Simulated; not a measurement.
# Ru, PBE: a self-consistent calculation at fixed positions

Program: an electronic-structure code (development build), plane waves with its own PAW datasets. The system is an isolated atom, molecule or cluster in a periodic box.

## Input

Lengths are in Å, energies in eV and positions fractional. Keys for the starting density, mixing and convergence are left out.

```yaml
crystal:
  lattice:
    - [10.104344, 0.0, 0.0]
    - [0.0, 10.104344, 0.0]
    - [0.0, 0.0, 10.104344]
  atoms:
    - { symbol: Ru, position: [0.5, 0.5, 0.5], spin: 4.0 }
kpoints:
  mp_grid: { grid: [1, 1, 1], shift: [0.0, 0.0, 0.0] }
magnetization:
  spin_polarized: true
scf:
  occupations: { method: fermi_dirac }
hamiltonian:
  pseudopotentials: { kind: paw }
  xc: pbe
basis:
  ecutwfc: 420
```

## Result

- Free energy: -5871.9423 eV per cell, -5871.9423 eV per atom (its zero depends on the PAW datasets)
- Energy extrapolated to zero smearing: -5871.9192 eV per cell
- Valence electrons: 16
- k-points at the start of the run: 1
- Spin: collinear
- Total spin moment of the cell: about 4.0 μB

Electrons near each atom are the smooth valence density's integral over a sphere (radii in Å: Ru 1.40). The spheres may overlap, only waves up to 11 Å⁻¹ are summed, and the values aren't ionic charges. The spin moments are the program's own, from other spheres that don't overlap.

| Atom | Electrons | Spin moment, μB |
|---|---|---|
| Ru 1 | 14.45 | 4.00 |

Long-wave Fourier components of the smooth valence density, as its integral over the cell times exp(-iG·r), in electrons:

| h k l | d, Å | Re | Im |
|---|---|---|---|
| 0 0 1 | 10.104 | -15.2 | 0.00 |
| 0 1 0 | 10.104 | -15.2 | 0.00 |
| 1 0 0 | 10.104 | -15.2 | 0.00 |
| 0 1 1 | 7.145 | 14.4 | 0.00 |
| 0 1 -1 | 7.145 | 14.4 | 0.00 |
| 1 0 1 | 7.145 | 14.4 | 0.00 |
| 1 0 -1 | 7.145 | 14.4 | 0.00 |
| 1 1 0 | 7.145 | 14.4 | 0.00 |
| 1 -1 0 | 7.145 | 14.4 | 0.00 |
| 1 1 1 | 5.834 | -13.7 | 0.00 |
| 1 1 -1 | 5.834 | -13.7 | 0.00 |
| 1 -1 1 | 5.834 | -13.7 | 0.00 |
| 1 -1 -1 | 5.834 | -13.7 | 0.00 |
| 0 0 2 | 5.052 | 13.1 | 0.00 |

This state isn't known to be the ground state.
